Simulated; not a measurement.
# B2HgS4, r2SCAN: a self-consistent calculation at fixed positions

Program: an electronic-structure code (development build), plane waves with its own PAW datasets. The cell is a known structure type with other elements put in, then strained and with its atoms displaced. It was generated, and needn't be a real material.

## Input

Lengths are in Å, energies in eV and positions fractional. Keys for the starting density, mixing and convergence are left out.

```yaml
crystal:
  lattice:
    - [-0.015505, 5.356576, 0.036751]
    - [5.31221, -0.015505, -0.010433]
    - [2.658105, 2.636182, -4.99202]
  atoms:
    - { symbol: B, position: [0.518099, 0.510824, 0.001637] }
    - { symbol: Hg, position: [0.990042, 0.998045, 0.040934] }
    - { symbol: B, position: [0.778928, 0.320885, 0.444095] }
    - { symbol: S, position: [0.388972, 0.355416, 0.722263] }
    - { symbol: S, position: [0.672977, 0.158825, 0.225258] }
    - { symbol: S, position: [0.881884, 0.847064, 0.723631] }
    - { symbol: S, position: [0.177393, 0.622584, 0.270675] }
kpoints:
  mp_grid: { grid: [4, 4, 4], shift: [0.0, 0.5, 0.0] }
magnetization:
  spin_polarized: false
scf:
  occupations: { method: fermi_dirac, width: 0.0167 }
  lower_state_search: "off"
hamiltonian:
  pseudopotentials: { kind: paw }
  xc: r2scan
basis:
  ecutwfc: 500
```

## Result

- Free energy: -17760.6220 eV per cell, -2537.2317 eV per atom (its zero depends on the PAW datasets)
- Energy extrapolated to zero smearing: -17760.6220 eV per cell
- Valence electrons: 50
- k-points at the start of the run: 32
- Spin: not polarised

Electrons near each atom are the smooth valence density's integral over a sphere (radii in Å: B 1.15, Hg 1.40, S 1.32). The spheres may overlap, only waves up to 11 Å⁻¹ are summed, and the values aren't ionic charges.

| Atom | Electrons |
|---|---|
| B 1 | 2.25 |
| Hg 2 | 19.12 |
| B 3 | 2.26 |
| S 4 | 5.30 |
| S 5 | 5.74 |
| S 6 | 5.17 |
| S 7 | 5.25 |

Long-wave Fourier components of the smooth valence density, as its integral over the cell times exp(-iG·r), in electrons:

| h k l | d, Å | Re | Im |
|---|---|---|---|
| 0 0 1 | 5.005 | 14.6 | -4.78 |
| 1 0 0 | 4.750 | 14.3 | 3.29 |
| 0 1 1 | 4.700 | 13.9 | -2.19 |
| 1 0 1 | 4.696 | 13.5 | -3.74 |
| 0 1 0 | 4.685 | 12.4 | -1.85 |
| 1 -1 0 | 3.783 | 14.6 | 0.26 |
| 1 1 1 | 3.761 | 13.9 | -6.99 |
| 1 -1 -1 | 3.036 | 11.2 | -6.37 |
| 1 1 0 | 3.017 | 16.2 | 10.0 |
| 1 -1 1 | 3.000 | 15.6 | 7.97 |
| 1 1 2 | 2.997 | 13.8 | -14.9 |
| 1 0 -1 | 2.850 | 9.69 | 3.74 |
| 0 1 2 | 2.830 | 9.06 | -6.98 |
| 0 1 -1 | 2.821 | 12.0 | 3.07 |

This state isn't known to be the ground state.
